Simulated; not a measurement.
# Hg2S8Bi4, r2SCAN: a self-consistent calculation at fixed positions

Program: an electronic-structure code (development build), plane waves with its own PAW datasets. The cell is a crystal's, with a point defect. It was generated, and needn't be a real material.

## Input

Lengths are in Å, energies in eV and positions fractional. Keys for the starting density, mixing and convergence are left out.

```yaml
crystal:
  lattice:
    - [-0.035342, 4.017366, 0.02652]
    - [7.028993, -2.070358, 0.07132]
    - [-0.61895, 1.932195, -13.084785]
  atoms:
    - { symbol: Hg, position: [0.995291, 0.000909, 0.002361] }
    - { symbol: S, position: [0.947535, 0.499457, 0.488141] }
    - { symbol: Bi, position: [0.18772, 0.070482, 0.641041] }
    - { symbol: Bi, position: [0.78191, 0.896023, 0.364906] }
    - { symbol: Bi, position: [0.368579, 0.565811, 0.870427] }
    - { symbol: Bi, position: [0.657861, 0.436431, 0.139207] }
    - { symbol: S, position: [0.702651, 0.294796, 0.930899] }
    - { symbol: S, position: [0.312644, 0.684728, 0.06854] }
    - { symbol: S, position: [0.003454, 0.811842, 0.828198] }
    - { symbol: S, position: [0.010177, 0.180102, 0.167778] }
    - { symbol: S, position: [0.601225, 0.819453, 0.575061] }
    - { symbol: S, position: [0.380502, 0.191539, 0.43337] }
    - { symbol: S, position: [0.848258, 0.371094, 0.669369] }
    - { symbol: Hg, position: [0.163945, 0.626297, 0.315228] }
kpoints:
  mp_grid: { grid: [5, 3, 2], shift: [0.5, 0.5, 0.5] }
magnetization:
  spin_polarized: false
scf:
  occupations: { method: fermi_dirac }
  lower_state_search: "off"
hamiltonian:
  pseudopotentials: { kind: paw }
  xc: r2scan
basis:
  ecutwfc: 500
```

## Result

- Free energy: -84546.7392 eV per cell, -6039.0528 eV per atom (its zero depends on the PAW datasets)
- Energy extrapolated to zero smearing: -84546.6822 eV per cell
- Valence electrons: 148
- k-points at the start of the run: 15
- Spin: not polarised

Electrons near each atom are the smooth valence density's integral over a sphere (radii in Å: Hg 1.40, S 1.32, Bi 1.40). The spheres may overlap, only waves up to 11 Å⁻¹ are summed, and the values aren't ionic charges.

| Atom | Electrons |
|---|---|
| Hg 1 | 18.49 |
| S 2 | 5.01 |
| Bi 3 | 12.57 |
| Bi 4 | 12.68 |
| Bi 5 | 12.61 |
| Bi 6 | 12.64 |
| S 7 | 5.19 |
| S 8 | 5.26 |
| S 9 | 5.26 |
| S 10 | 5.29 |
| S 11 | 5.16 |
| S 12 | 5.02 |
| S 13 | 5.07 |
| Hg 14 | 18.68 |

Long-wave Fourier components of the smooth valence density, as its integral over the cell times exp(-iG·r), in electrons:

| h k l | d, Å | Re | Im |
|---|---|---|---|
| 0 0 1 | 13.089 | 9.24 | -13.3 |
| 0 1 0 | 6.999 | -0.46 | 11.2 |
| 0 0 2 | 6.545 | 8.48 | 8.84 |
| 0 1 -1 | 6.327 | -13.6 | -15.3 |
| 0 1 1 | 6.028 | 4.91 | 5.76 |
| 0 1 -2 | 4.925 | 45.0 | 1.74 |
| 0 1 2 | 4.648 | -6.30 | -14.6 |
| 0 0 3 | 4.363 | 23.7 | 3.89 |
| 1 -1 1 | 3.840 | 18.0 | 11.3 |
| 1 -1 0 | 3.836 | 12.4 | 2.47 |
| 1 0 0 | 3.817 | 20.6 | -7.07 |
| 0 1 -3 | 3.803 | 32.5 | 13.2 |
| 1 0 1 | 3.786 | 8.48 | -2.06 |
| 0 1 3 | 3.610 | 27.0 | 4.88 |

This state isn't known to be the ground state.
